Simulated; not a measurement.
# La2GeMgO6, a composed functional: a self-consistent calculation at fixed positions

Program: an electronic-structure code (development build), plane waves with its own PAW datasets. The cell is strained, with displaced atoms. It was generated, and needn't be a real material.

## Input

Lengths are in Å, energies in eV and positions fractional. Keys for the starting density, mixing and convergence are left out.

```yaml
crystal:
  lattice:
    - [2.796518, 1.629312, 4.485386]
    - [-2.785416, 1.622415, 4.480969]
    - [-0.000422, -3.200932, 4.464985]
  atoms:
    - { symbol: La, position: [0.74521, 0.770866, 0.760277] }
    - { symbol: Ge, position: [0.502539, 0.453078, 0.534382] }
    - { symbol: Mg, position: [0.994092, 0.02625, 0.025393] }
    - { symbol: O, position: [0.695227, 0.251237, 0.780628] }
    - { symbol: O, position: [0.818012, 0.699662, 0.23649] }
    - { symbol: O, position: [0.244044, 0.801365, 0.69213] }
    - { symbol: O, position: [0.241773, 0.315917, 0.72062] }
    - { symbol: O, position: [0.761105, 0.201107, 0.318373] }
    - { symbol: O, position: [0.313709, 0.755809, 0.215613] }
    - { symbol: La, position: [0.227102, 0.231675, 0.247081] }
kpoints:
  mp_grid: { grid: [2, 2, 2], shift: [0, 0, 0] }
magnetization:
  spin_polarized: false
scf:
  occupations: { method: fermi_dirac, width: 0.0213 }
hamiltonian:
  pseudopotentials: { kind: paw }
  xc:
    exchange: pbe
    correlation: pbe
    exx: { coeff: 0.207, omega: 0.299 }
basis:
  ecutwfc: 420
```

## Result

The hybrid ran on the mesh above. Its free energy and density were then corrected to a 4×4×4 mesh, by adding the change that a PBE run showed between the two meshes.

- Free energy: -22142.1055 eV per cell, -2214.2106 eV per atom (its zero depends on the PAW datasets)
- Valence electrons: 82
- k-points at the start of the run: 8
- Spin: not polarised

Electrons near each atom are the smooth valence density's integral over a sphere (radii in Å: La 1.40, Ge 1.40, Mg 1.40, O 0.95). The spheres may overlap, only waves up to 11 Å⁻¹ are summed, and the values aren't ionic charges.

| Atom | Electrons |
|---|---|
| La 1 | 8.10 |
| Ge 2 | 15.30 |
| Mg 3 | 9.99 |
| O 4 | 5.85 |
| O 5 | 5.70 |
| O 6 | 5.71 |
| O 7 | 5.97 |
| O 8 | 5.86 |
| O 9 | 5.75 |
| La 10 | 8.15 |

Long-wave Fourier components of the smooth valence density, as its integral over the cell times exp(-iG·r), in electrons:

| h k l | d, Å | Re | Im |
|---|---|---|---|
| 1 0 0 | 4.559 | -3.14 | 0.12 |
| 0 1 0 | 4.546 | -1.38 | -4.30 |
| 0 0 1 | 4.531 | -4.89 | 1.10 |
| 1 1 1 | 4.477 | -10.5 | -2.81 |
| 1 1 0 | 3.933 | 16.5 | 2.75 |
| 0 1 1 | 3.916 | 16.5 | -0.11 |
| 1 0 1 | 3.915 | 15.9 | -5.04 |
| 1 -1 0 | 2.791 | 13.2 | -1.64 |
| 1 0 -1 | 2.791 | 13.6 | 6.24 |
| 0 1 -1 | 2.785 | 12.0 | 6.49 |
| 2 1 1 | 2.765 | 15.2 | 1.98 |
| 1 2 1 | 2.760 | 13.4 | 1.72 |
| 1 1 2 | 2.747 | 14.3 | -2.96 |
| 1 1 -1 | 2.378 | 0.62 | -4.40 |

This state isn't known to be the ground state.
